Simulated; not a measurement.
# Au2Tl2Pb8, a composed functional: a self-consistent calculation at fixed positions

Program: an electronic-structure code (development build), plane waves with its own PAW datasets. The cell is a known structure type with other elements put in, then strained and with its atoms displaced. It was generated, and needn't be a real material.

## Input

Lengths are in Å, energies in eV and positions fractional. Keys for the starting density, mixing and convergence are left out.

```yaml
crystal:
  lattice:
    - [0.004803, 5.998173, 0.005321]
    - [6.337276, -2.994017, -0.008769]
    - [2.099951, -0.006976, -9.761884]
  atoms:
    - { symbol: Au, position: [0.015241, 0.504887, 0.493689] }
    - { symbol: Au, position: [0.492181, 0.50708, 0.010469] }
    - { symbol: Tl, position: [0.228266, 0.995551, 0.7581] }
    - { symbol: Tl, position: [0.756163, 0.976338, 0.256731] }
    - { symbol: Pb, position: [0.81582, 0.13809, 0.561608] }
    - { symbol: Pb, position: [0.674055, 0.884333, 0.931101] }
    - { symbol: Pb, position: [0.210318, 0.869653, 0.425193] }
    - { symbol: Pb, position: [0.350727, 0.124778, 0.073294] }
    - { symbol: Pb, position: [0.710112, 0.546337, 0.64783] }
    - { symbol: Pb, position: [0.166242, 0.46558, 0.836982] }
    - { symbol: Pb, position: [0.275043, 0.468467, 0.365202] }
    - { symbol: Pb, position: [0.809974, 0.52075, 0.148113] }
kpoints:
  mp_grid: { grid: [4, 3, 2], shift: [0.0, 0.5, 0.0] }
magnetization:
  spin_polarized: false
scf:
  occupations: { method: fermi_dirac }
  lower_state_search: "off"
hamiltonian:
  pseudopotentials: { kind: paw }
  xc:
    exchange: { pbe: { weight: 1.0, kappa: 1.056, mu: 0.2095 } }
    correlation: { pbe: { weight: 1.0, beta: 0.0836 } }
basis:
  ecutwfc: 420
```

## Result

- Free energy: -144176.5966 eV per cell, -12014.7164 eV per atom (its zero depends on the PAW datasets)
- Energy extrapolated to zero smearing: -144176.4808 eV per cell
- Valence electrons: 176
- k-points at the start of the run: 14
- Spin: not polarised

Electrons near each atom are the smooth valence density's integral over a sphere (radii in Å: Au 1.40, Tl 1.40, Pb 1.40). The spheres may overlap, only waves up to 11 Å⁻¹ are summed, and the values aren't ionic charges.

| Atom | Electrons |
|---|---|
| Au 1 | 19.03 |
| Au 2 | 18.58 |
| Tl 3 | 11.20 |
| Tl 4 | 11.21 |
| Pb 5 | 12.27 |
| Pb 6 | 12.17 |
| Pb 7 | 12.29 |
| Pb 8 | 12.16 |
| Pb 9 | 12.04 |
| Pb 10 | 12.01 |
| Pb 11 | 12.50 |
| Pb 12 | 12.19 |

Long-wave Fourier components of the smooth valence density, as its integral over the cell times exp(-iG·r), in electrons:

| h k l | d, Å | Re | Im |
|---|---|---|---|
| 0 0 1 | 9.760 | -1.98 | -1.86 |
| 0 1 0 | 6.197 | -24.8 | 2.38 |
| 0 1 1 | 5.817 | 3.36 | -0.13 |
| 1 0 0 | 5.403 | 2.45 | -1.44 |
| 1 -1 0 | 5.395 | 0.10 | 3.57 |
| 1 -1 -1 | 4.920 | 34.6 | -4.45 |
| 1 0 1 | 4.920 | -36.7 | 5.95 |
| 0 0 2 | 4.880 | 26.2 | 1.44 |
| 0 1 -1 | 4.793 | 1.93 | -0.64 |
| 1 0 -1 | 4.556 | -41.5 | -0.32 |
| 1 -1 1 | 4.545 | 35.1 | -2.38 |
| 0 1 2 | 4.301 | -32.8 | 2.22 |
| 1 -1 -2 | 3.800 | 28.1 | 8.51 |
| 1 0 2 | 3.796 | 28.0 | 4.31 |

This state isn't known to be the ground state.
